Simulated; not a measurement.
# Sb2Gd2, PBE: a self-consistent calculation at fixed positions

Program: an electronic-structure code (development build), plane waves with its own PAW datasets. The cell is a crystal's, with a point defect. It was generated, and needn't be a real material.

## Input

Lengths are in Å, energies in eV and positions fractional. Keys for the starting density, mixing and convergence are left out.

```yaml
crystal:
  lattice:
    - [-3.197264, -0.053405, 3.138376]
    - [3.292529, -0.021594, 3.233641]
    - [0.031811, 6.21762, -0.074999]
  atoms:
    - { symbol: Sb, position: [0.004917, 0.995593, 0.987864] }
    - { symbol: Gd, position: [0.494251, 0.519891, 0.512984], spin: 7, spin_axis: [-0.7136, -0.01192, 0.70045] }
    - { symbol: Sb, position: [0.012855, 0.010537, 0.498208] }
    - { symbol: Gd, position: [0.469387, 0.486514, 0.99225], spin: 7, spin_axis: [-0.7136, -0.01192, 0.70045] }
kpoints:
  mp_grid: { grid: [4, 4, 3], shift: [0.5, 0.0, 0.0] }
magnetization:
  noncollinear: true
  spin_orbit: false
scf:
  occupations: { method: fermi_dirac, width: 0.0245 }
hamiltonian:
  pseudopotentials: { kind: paw }
  xc: pbe
basis:
  ecutwfc: 420
```

## Result

- Free energy: -31634.7604 eV per cell, -7908.6901 eV per atom (its zero depends on the PAW datasets)
- Energy extrapolated to zero smearing: -31634.7565 eV per cell
- Valence electrons: 66
- k-points at the start of the run: 24
- Spin: spinor wavefunctions
- Total spin moment of the cell: about (10.7, 0.2, -10.5) μB

Electrons near each atom are the smooth valence density's integral over a sphere (radii in Å: Sb 1.40, Gd 1.40). The spheres may overlap, only waves up to 11 Å⁻¹ are summed, and the values aren't ionic charges. The spin moments are the program's own, under a smooth weight round each atom that overlaps its neighbours', so an atom can show some of a neighbour's spin and they needn't add up to the total.

| Atom | Electrons | Spin moment (x, y, z), μB |
|---|---|---|
| Sb 1 | 13.14 | -0.02, 0.00, 0.02 |
| Gd 2 | 15.77 | 4.86, 0.08, -4.77 |
| Sb 3 | 13.13 | -0.02, 0.00, 0.02 |
| Gd 4 | 15.77 | 4.86, 0.08, -4.77 |

Long-wave Fourier components of the smooth valence density, as the integral over the cell of the density times exp(-iG·r), in electrons:

| h k l | d, Å | Re | Im |
|---|---|---|---|
| 0 0 1 | 6.216 | -0.01 | 2.84 |
| 0 1 0 | 4.614 | -3.94 | 0.10 |
| 1 0 0 | 4.478 | -3.82 | -4.40 |
| 0 1 -1 | 3.723 | 0.01 | -0.64 |
| 0 1 1 | 3.687 | -0.19 | -2.47 |
| 1 0 -1 | 3.676 | 0.02 | -0.45 |
| 1 0 1 | 3.593 | 0.35 | -2.24 |
| 1 -1 0 | 3.244 | 40.7 | 2.30 |
| 1 1 0 | 3.184 | 39.8 | 0.65 |
| 0 0 2 | 3.108 | 39.5 | 0.94 |
| 1 -1 -1 | 2.888 | 0.21 | -2.79 |
| 1 -1 1 | 2.863 | -0.09 | 0.98 |
| 1 1 -1 | 2.862 | -0.18 | 2.94 |
| 1 1 1 | 2.807 | -0.33 | 6.55 |

This state isn't known to be the ground state.
